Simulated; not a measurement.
# TaP, r2SCAN: a self-consistent calculation at fixed positions

Program: an electronic-structure code (development build), plane waves with its own PAW datasets. The cell is a known structure type with other elements put in, then strained and with its atoms displaced. It was generated, and needn't be a real material.

## Input

Lengths are in Å, energies in eV and positions fractional. Keys for the starting density, mixing and convergence are left out.

```yaml
crystal:
  lattice:
    - [-0.039114, 2.438544, 2.472586]
    - [2.521634, -0.030529, 2.464]
    - [2.517141, 2.425466, -0.026036]
  atoms:
    - { symbol: Ta, position: [0.994382, 0.938558, 0.045789] }
    - { symbol: P, position: [0.539136, 0.45298, 0.487542] }
kpoints:
  mp_grid: { grid: [6, 6, 6], shift: [0.5, 0.0, 0.5] }
magnetization:
  spin_polarized: false
scf:
  occupations: { method: fermi_dirac }
  lower_state_search: "off"
hamiltonian:
  pseudopotentials: { kind: paw }
  xc: r2scan
basis:
  ecutwfc: 500
```

## Result

- Free energy: -10704.2794 eV per cell, -5352.1397 eV per atom (its zero depends on the PAW datasets)
- Energy extrapolated to zero smearing: -10704.2641 eV per cell
- Valence electrons: 18
- k-points at the start of the run: 108
- Spin: not polarised

Electrons near each atom are the smooth valence density's integral over a sphere (radii in Å: Ta 1.40, P 1.39). The spheres may overlap, only waves up to 11 Å⁻¹ are summed, and the values aren't ionic charges.

| Atom | Electrons |
|---|---|
| Ta 1 | 11.49 |
| P 2 | 5.36 |

Long-wave Fourier components of the smooth valence density, as the integral over the cell of the density times exp(-iG·r), in electrons:

| h k l | d, Å | Re | Im |
|---|---|---|---|
| 1 0 0 | 2.896 | 4.66 | 0.70 |
| 0 1 0 | 2.884 | 4.19 | 1.89 |
| 0 0 1 | 2.876 | 4.32 | -1.98 |
| 1 1 1 | 2.837 | 4.47 | 0.61 |
| 0 1 1 | 2.538 | 6.33 | 0.94 |
| 1 1 0 | 2.481 | 5.67 | 2.12 |
| 1 0 1 | 2.447 | 5.80 | -1.41 |
| 1 0 -1 | 1.787 | 2.58 | 0.79 |
| 1 -1 0 | 1.777 | 2.49 | -0.93 |
| 1 2 1 | 1.762 | 2.25 | 1.27 |
| 0 1 -1 | 1.749 | 1.96 | 1.53 |
| 1 1 2 | 1.746 | 2.48 | -0.36 |
| 2 1 1 | 1.736 | 2.39 | 0.39 |
| 1 -1 -1 | 1.535 | 1.91 | -0.23 |

This state isn't known to be the ground state.
